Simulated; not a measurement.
# Ca2Ti2N4, r2SCAN: a self-consistent calculation at fixed positions

Program: an electronic-structure code (development build), plane waves with its own PAW datasets. The cell matches entry 4002732 of the Crystallography Open Database, at 1.020 times its volume per atom.

## Input

Lengths are in Å, energies in eV and positions fractional. Keys for the starting density, mixing and convergence are left out.

```yaml
crystal:
  lattice:
    - [3.96211201, 0.0, 0.0]
    - [0.0, 3.63660788, 0.0]
    - [0.0, 0.0, 7.5911711]
  atoms:
    - { symbol: Ca, position: [0.25, 0.75, 0.849] }
    - { symbol: Ca, position: [0.75, 0.25, 0.151] }
    - { symbol: Ti, position: [0.25, 0.75, 0.414] }
    - { symbol: Ti, position: [0.75, 0.25, 0.586] }
    - { symbol: "N", position: [0.25, 0.25, 0.5255] }
    - { symbol: "N", position: [0.75, 0.75, 0.4745] }
    - { symbol: "N", position: [0.25, 0.75, 0.1632] }
    - { symbol: "N", position: [0.75, 0.25, 0.8368] }
kpoints:
  mp_grid: { grid: [5, 5, 3], shift: [0.0, 0.0, 0.0] }
magnetization:
  spin_polarized: false
scf:
  occupations: { method: methfessel_paxton, width: 0.0121 }
  lower_state_search: "off"
hamiltonian:
  pseudopotentials: { kind: paw }
  xc: r2scan
basis:
  ecutwfc: 500
```

## Result

- Free energy: -10204.3350 eV per cell, -1275.5419 eV per atom (its zero depends on the PAW datasets)
- Energy extrapolated to zero smearing: -10204.3350 eV per cell
- Valence electrons: 64
- k-points at the start of the run: 18
- Spin: not polarised

Electrons near each atom are the smooth valence density's integral over a sphere (radii in Å: Ca 1.40, Ti 1.40, N 1.02). The spheres may overlap, only waves up to 11 Å⁻¹ are summed, and the values aren't ionic charges.

| Atom | Electrons |
|---|---|
| Ca 1 | 8.47 |
| Ca 2 | 8.47 |
| Ti 3 | 11.88 |
| Ti 4 | 11.88 |
| N 5 | 5.06 |
| N 6 | 5.06 |
| N 7 | 4.82 |
| N 8 | 4.82 |

Long-wave Fourier components of the smooth valence density, as its integral over the cell times exp(-iG·r), in electrons:

| h k l | d, Å | Re | Im |
|---|---|---|---|
| 0 0 1 | 7.591 | -12.7 | 0.00 |
| 0 0 2 | 3.796 | 7.57 | 0.00 |
| 1 0 1 | 3.513 | -3.63 | 0.00 |
| 1 0 -1 | 3.513 | 3.63 | 0.00 |
| 0 1 1 | 3.280 | 5.90 | 0.00 |
| 0 1 -1 | 3.280 | -5.90 | 0.00 |
| 1 0 2 | 2.741 | 13.9 | 0.00 |
| 1 0 -2 | 2.741 | -13.9 | 0.00 |
| 1 1 0 | 2.679 | 23.3 | 0.00 |
| 1 -1 0 | 2.679 | -23.3 | 0.00 |
| 0 1 2 | 2.626 | -17.4 | 0.00 |
| 0 1 -2 | 2.626 | 17.4 | 0.00 |
| 0 0 3 | 2.530 | -20.0 | 0.00 |
| 1 1 1 | 2.526 | 3.88 | 0.00 |

This state isn't known to be the ground state.
